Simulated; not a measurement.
# NdMn2Si2, r2SCAN: a self-consistent calculation at fixed positions

Program: an electronic-structure code (development build), plane waves with its own PAW datasets. The cell matches entry 1539058 of the Crystallography Open Database, at 1.015 times its volume per atom.

## Input

Lengths are in Å, energies in eV and positions fractional. Keys for the starting density, mixing and convergence are left out.

```yaml
crystal:
  lattice:
    - [-2.01538972, 2.01538972, 5.30201752]
    - [2.01538972, -2.01538972, 5.30201752]
    - [2.01538972, 2.01538972, -5.30201752]
  atoms:
    - { symbol: Nd, position: [0.0, 0.0, 0.0], spin: 3.0 }
    - { symbol: Mn, position: [0.75, 0.25, 0.5], spin: 4.5 }
    - { symbol: Mn, position: [0.25, 0.75, 0.5], spin: 4.5 }
    - { symbol: Si, position: [0.378, 0.378, 0.0] }
    - { symbol: Si, position: [0.622, 0.622, 0.0] }
kpoints:
  mp_grid: { grid: [5, 5, 6], shift: [0.0, 0.0, 0.0] }
magnetization:
  spin_polarized: true
scf:
  occupations: { method: fermi_dirac, width: 0.0497 }
hamiltonian:
  pseudopotentials: { kind: paw }
  xc: r2scan
basis:
  ecutwfc: 500
```

## Result

- Free energy: -16434.4587 eV per cell, -3286.8917 eV per atom (its zero depends on the PAW datasets)
- Energy extrapolated to zero smearing: -16434.4435 eV per cell
- Valence electrons: 52
- k-points at the start of the run: 76 (the crystal's symmetry wasn't imposed)
- Spin: collinear
- Total spin moment of the cell: about 3.3 μB

Electrons near each atom are the smooth valence density's integral over a sphere (radii in Å: Nd 1.40, Mn 1.40, Si 1.40). The spheres may overlap, only waves up to 11 Å⁻¹ are summed, and the values aren't ionic charges. The spin moments are the program's own, from other spheres that don't overlap.

| Atom | Electrons | Spin moment, μB |
|---|---|---|
| Nd 1 | 11.54 | 3.19 |
| Mn 2 | 14.58 | 3.26 |
| Mn 3 | 14.58 | -3.26 |
| Si 4 | 3.69 | -0.01 |
| Si 5 | 3.69 | -0.01 |

Long-wave Fourier components of the smooth valence density, as its integral over the cell times exp(-iG·r), in electrons:

| h k l | d, Å | Re | Im |
|---|---|---|---|
| 1 1 -1 | 5.302 | -15.5 | 0.01 |
| 0 1 0 | 3.768 | 5.72 | 0.01 |
| 0 1 -1 | 3.768 | 5.72 | 0.00 |
| 1 0 0 | 3.768 | 5.71 | 0.00 |
| 1 0 -1 | 3.768 | 5.72 | 0.00 |
| 0 0 1 | 2.850 | -12.1 | 0.00 |
| 1 -1 0 | 2.850 | -12.2 | 0.00 |
| 1 2 -2 | 2.658 | 6.56 | 0.00 |
| 1 2 -1 | 2.658 | 6.55 | 0.02 |
| 2 1 -2 | 2.658 | 6.55 | 0.01 |
| 2 1 -1 | 2.658 | 6.56 | 0.00 |
| 2 2 -2 | 2.651 | 23.0 | 0.01 |
| 0 2 -1 | 2.510 | 23.4 | 0.00 |
| 1 1 0 | 2.510 | 23.4 | 0.00 |

This state isn't known to be the ground state. An open f shell has many self-consistent states, and a run often ends in a higher one.
